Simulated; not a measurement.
# SnSe4Cu2Te, r2SCAN with spin-orbit coupling: a self-consistent calculation at fixed positions

Program: an electronic-structure code (development build), plane waves with its own PAW datasets. The cell is a known structure type with other elements put in, then strained and with its atoms displaced. It was generated, and needn't be a real material.

## Input

Lengths are in Å, energies in eV and positions fractional. Keys for the starting density, mixing and convergence are left out.

```yaml
crystal:
  lattice:
    - [0.011622, 5.839581, -0.083703]
    - [6.040171, 0.011622, 0.07656]
    - [2.950911, 3.007584, -5.933212]
  atoms:
    - { symbol: Sn, position: [0.493019, 0.485618, 0.984677] }
    - { symbol: Se, position: [0.384461, 0.425824, 0.738903] }
    - { symbol: Se, position: [0.629212, 0.104854, 0.266628] }
    - { symbol: Se, position: [0.834482, 0.835643, 0.792327] }
    - { symbol: Se, position: [0.119002, 0.619665, 0.225168] }
    - { symbol: Cu, position: [0.789549, 0.260764, 0.47797], spin: 1, spin_axis: [0.40551, 0.41329, -0.81532] }
    - { symbol: Cu, position: [0.236496, 0.738878, 0.539797], spin: 1, spin_axis: [0.40551, 0.41329, -0.81532] }
    - { symbol: Te, position: [0.041046, 0.008803, 0.998553] }
kpoints:
  mp_grid: { grid: [4, 4, 3], shift: [0.5, 0.0, 0.0] }
magnetization:
  noncollinear: true
  spin_orbit: true
scf:
  occupations: { method: fermi_dirac }
hamiltonian:
  pseudopotentials: { kind: paw_fr }
  xc: r2scan
basis:
  ecutwfc: 500
```

## Result

- Free energy: -48168.2442 eV per cell, -6021.0305 eV per atom (its zero depends on the PAW datasets)
- Energy extrapolated to zero smearing: -48168.2029 eV per cell
- Valence electrons: 132
- k-points at the start of the run: 48
- Spin: spinor wavefunctions, with every site's spin moment under 0.01 μB

Electrons near each atom are the smooth valence density's integral over a sphere (radii in Å: Sn 1.40, Se 1.40, Cu 1.40, Te 1.40). The spheres may overlap, only waves up to 11 Å⁻¹ are summed, and the values aren't ionic charges.

| Atom | Electrons |
|---|---|
| Sn 1 | 12.52 |
| Se 2 | 15.33 |
| Se 3 | 15.02 |
| Se 4 | 15.16 |
| Se 5 | 15.21 |
| Cu 6 | 18.27 |
| Cu 7 | 18.36 |
| Te 8 | 14.15 |

Long-wave Fourier components of the smooth valence density, as its integral over the cell times exp(-iG·r), in electrons:

| h k l | d, Å | Re | Im |
|---|---|---|---|
| 0 0 1 | 5.926 | -5.70 | 2.89 |
| 0 1 0 | 5.437 | -5.10 | 5.00 |
| 0 1 1 | 5.326 | -6.86 | -2.94 |
| 1 0 1 | 5.297 | 5.84 | -7.79 |
| 1 0 0 | 5.179 | 4.26 | -0.87 |
| 1 1 1 | 4.207 | -10.8 | 7.02 |
| 1 -1 0 | 4.188 | -11.1 | 5.21 |
| 1 -1 1 | 3.483 | 50.1 | 40.1 |
| 1 1 2 | 3.435 | 48.2 | -51.8 |
| 1 1 0 | 3.426 | 45.2 | 40.2 |
| 1 -1 -1 | 3.361 | 51.0 | -50.1 |
| 0 1 -1 | 3.345 | 13.0 | 10.2 |
| 1 0 2 | 3.316 | -12.4 | -4.85 |
| 0 1 2 | 3.268 | 13.4 | 1.05 |

This state isn't known to be the ground state.
